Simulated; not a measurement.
# Ba2O6NaPt, a composed functional: a self-consistent calculation at fixed positions

Program: an electronic-structure code (development build), plane waves with its own PAW datasets. The cell is a known structure type with other elements put in, at an estimated volume. It was generated, and needn't be a real material.

## Input

Lengths are in Å, energies in eV and positions fractional. Keys for the starting density, mixing and convergence are left out.

```yaml
crystal:
  lattice:
    - [0.0, 4.185522, 4.185522]
    - [4.185522, 0.0, 4.185522]
    - [4.185522, 4.185522, 0.0]
  atoms:
    - { symbol: Ba, position: [0.25, 0.25, 0.25] }
    - { symbol: Ba, position: [0.75, 0.75, 0.75] }
    - { symbol: O, position: [0.7744, 0.2256, 0.2256] }
    - { symbol: O, position: [0.2256, 0.7744, 0.2256] }
    - { symbol: O, position: [0.2256, 0.7744, 0.7744] }
    - { symbol: O, position: [0.7744, 0.2256, 0.7744] }
    - { symbol: O, position: [0.2256, 0.2256, 0.7744] }
    - { symbol: O, position: [0.7744, 0.7744, 0.2256] }
    - { symbol: Na, position: [0.5, 0.5, 0.5] }
    - { symbol: Pt, position: [0.0, 0.0, 0.0] }
kpoints:
  mp_grid: { grid: [4, 4, 4], shift: [0.0, 0.0, 0.0] }
magnetization:
  spin_polarized: false
scf:
  occupations: { method: fermi_dirac }
  lower_state_search: "off"
hamiltonian:
  pseudopotentials: { kind: paw }
  xc: { exchange: b88, correlation: none }
basis:
  ecutwfc: 420
```

## Result

- Free energy: -29057.9242 eV per cell, -2905.7924 eV per atom (its zero depends on the PAW datasets)
- Energy extrapolated to zero smearing: -29057.7796 eV per cell
- Valence electrons: 83
- k-points at the start of the run: 8
- Spin: not polarised

Electrons near each atom are the smooth valence density's integral over a sphere (radii in Å: Ba 1.40, O 0.95, Na 1.40, Pt 1.40). The spheres may overlap, only waves up to 11 Å⁻¹ are summed, and the values aren't ionic charges.

| Atom | Electrons |
|---|---|
| Ba 1 | 7.34 |
| Ba 2 | 7.34 |
| O 3 | 5.68 |
| O 4 | 5.68 |
| O 5 | 5.68 |
| O 6 | 5.68 |
| O 7 | 5.68 |
| O 8 | 5.68 |
| Na 9 | 8.55 |
| Pt 10 | 18.29 |

Long-wave Fourier components of the smooth valence density, as its integral over the cell times exp(-iG·r), in electrons:

| h k l | d, Å | Re | Im |
|---|---|---|---|
| 0 0 1 | 4.833 | 11.4 | 0.00 |
| 0 1 0 | 4.833 | 11.4 | 0.00 |
| 1 0 0 | 4.833 | 11.4 | 0.00 |
| 1 1 1 | 4.833 | 11.4 | 0.00 |
| 0 1 1 | 4.186 | 20.8 | 0.00 |
| 1 0 1 | 4.186 | 20.8 | 0.00 |
| 1 1 0 | 4.186 | 20.8 | 0.00 |
| 1 2 1 | 2.960 | 15.5 | 0.00 |
| 2 1 1 | 2.960 | 15.5 | 0.00 |
| 0 1 -1 | 2.960 | 15.5 | 0.00 |
| 1 0 -1 | 2.960 | 15.5 | 0.00 |
| 1 1 2 | 2.960 | 15.5 | 0.00 |
| 1 -1 0 | 2.960 | 15.5 | 0.00 |
| 0 1 2 | 2.524 | 1.53 | 0.00 |

This state isn't known to be the ground state.
